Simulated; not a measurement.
# Au16Br16Cl, r2SCAN: a self-consistent calculation at fixed positions

Program: an electronic-structure code (development build), plane waves with its own PAW datasets. The cell is a crystal's, with a point defect. It was generated, and needn't be a real material.

## Input

Lengths are in Å, energies in eV and positions fractional. Keys for the starting density, mixing and convergence are left out.

```yaml
crystal:
  lattice:
    - [-5.616513, -0.03609, 5.83811]
    - [2.745749, -8.86468, -0.008373]
    - [8.816737, 3.153639, 6.212033]
  atoms:
    - { symbol: Au, position: [0.993655, 0.995695, 0.993934] }
    - { symbol: Au, position: [0.249724, 0.744981, 0.252772] }
    - { symbol: Au, position: [0.999344, 0.499857, 0.494522] }
    - { symbol: Au, position: [0.123214, 0.624979, 0.880181] }
    - { symbol: Au, position: [0.504709, 0.501775, 0.500486] }
    - { symbol: Au, position: [0.254887, 0.252552, 0.758291] }
    - { symbol: Au, position: [0.373492, 0.376188, 0.121124] }
    - { symbol: Au, position: [0.12668, 0.126341, 0.371745] }
    - { symbol: Au, position: [0.759323, 0.244515, 0.74511] }
    - { symbol: Au, position: [0.491697, 0.003918, 0.000782] }
    - { symbol: Au, position: [0.625932, 0.11581, 0.364078] }
    - { symbol: Au, position: [0.380618, 0.873504, 0.624318] }
    - { symbol: Au, position: [0.741564, 0.757152, 0.254742] }
    - { symbol: Au, position: [0.876051, 0.868113, 0.630153] }
    - { symbol: Au, position: [0.618641, 0.641958, 0.870028] }
    - { symbol: Au, position: [0.872223, 0.381152, 0.118919] }
    - { symbol: Br, position: [0.057552, 0.813199, 0.43636] }
    - { symbol: Br, position: [0.324546, 0.570456, 0.687027] }
    - { symbol: Br, position: [0.070768, 0.317841, 0.939048] }
    - { symbol: Br, position: [0.188863, 0.435461, 0.320291] }
    - { symbol: Br, position: [0.567321, 0.312394, 0.947127] }
    - { symbol: Br, position: [0.302513, 0.067901, 0.189738] }
    - { symbol: Br, position: [0.452544, 0.19701, 0.569686] }
    - { symbol: Br, position: [0.192083, 0.934732, 0.824637] }
    - { symbol: Br, position: [0.81768, 0.059352, 0.193252] }
    - { symbol: Br, position: [0.556086, 0.802411, 0.442305] }
    - { symbol: Br, position: [0.695521, 0.949971, 0.817344] }
    - { symbol: Br, position: [0.437982, 0.690608, 0.059983] }
    - { symbol: Br, position: [0.813997, 0.566218, 0.69454] }
    - { symbol: Br, position: [0.943441, 0.681162, 0.065703] }
    - { symbol: Br, position: [0.684046, 0.430912, 0.319539] }
    - { symbol: Br, position: [0.92605, 0.189206, 0.55553] }
    - { symbol: Cl, position: [0.38695, 0.790764, 0.862487] }
kpoints:
  mp_grid: { grid: [3, 2, 2], shift: [0.0, 0.0, 0.5] }
magnetization:
  spin_polarized: false
scf:
  occupations: { method: fermi_dirac, width: 0.093 }
  lower_state_search: "off"
hamiltonian:
  pseudopotentials: { kind: paw }
  xc: r2scan
basis:
  ecutwfc: 500
```

## Result

- Free energy: -256374.4929 eV per cell, -7768.9240 eV per atom (its zero depends on the PAW datasets)
- Energy extrapolated to zero smearing: -256374.3755 eV per cell
- Valence electrons: 423
- k-points at the start of the run: 6
- Spin: not polarised

Electrons near each atom are the smooth valence density's integral over a sphere (radii in Å: Au 1.40, Br 1.40, Cl 1.28). The spheres may overlap, only waves up to 11 Å⁻¹ are summed, and the values aren't ionic charges.

| Atom | Electrons |
|---|---|
| Au 1 | 17.62 |
| Au 2 | 17.60 |
| Au 3 | 17.60 |
| Au 4 | 17.74 |
| Au 5 | 17.63 |
| Au 6 | 17.59 |
| Au 7 | 17.61 |
| Au 8 | 17.62 |
| Au 9 | 17.62 |
| Au 10 | 17.73 |
| Au 11 | 17.61 |
| Au 12 | 17.63 |
| Au 13 | 17.60 |
| Au 14 | 17.60 |
| Au 15 | 17.68 |
| Au 16 | 17.61 |
| Br 17 | 6.00 |
| Br 18 | 6.06 |
| Br 19 | 6.02 |
| Br 20 | 6.02 |
| Br 21 | 6.02 |
| Br 22 | 6.02 |
| Br 23 | 6.00 |
| Br 24 | 6.17 |
| Br 25 | 6.03 |
| Br 26 | 6.03 |
| Br 27 | 6.07 |
| Br 28 | 6.11 |
| Br 29 | 6.01 |
| Br 30 | 6.02 |
| Br 31 | 6.01 |
| Br 32 | 6.01 |
| Cl 33 | 6.59 |

Long-wave Fourier components of the smooth valence density, as its integral over the cell times exp(-iG·r), in electrons:

| h k l | d, Å | Re | Im |
|---|---|---|---|
| 0 0 1 | 11.089 | 6.24 | 4.65 |
| 0 1 0 | 9.069 | 2.24 | 9.19 |
| 1 0 0 | 7.836 | -6.22 | -3.16 |
| 0 1 -1 | 7.267 | 8.97 | 0.62 |
| 1 0 -1 | 6.935 | -3.48 | -2.91 |
| 0 1 1 | 6.797 | -3.29 | 3.57 |
| 1 -1 0 | 6.659 | -5.24 | 8.11 |
| 1 0 1 | 5.972 | -0.13 | -9.35 |
| 1 -1 -1 | 5.932 | -0.15 | 2.72 |
| 0 0 2 | 5.545 | -1.03 | 11.0 |
| 1 -1 1 | 5.508 | -6.14 | -0.93 |
| 1 1 0 | 5.397 | 0.62 | -3.47 |
| 1 1 -1 | 5.165 | -4.84 | -3.01 |
| 1 0 -2 | 4.905 | -4.42 | -2.00 |

This state isn't known to be the ground state.
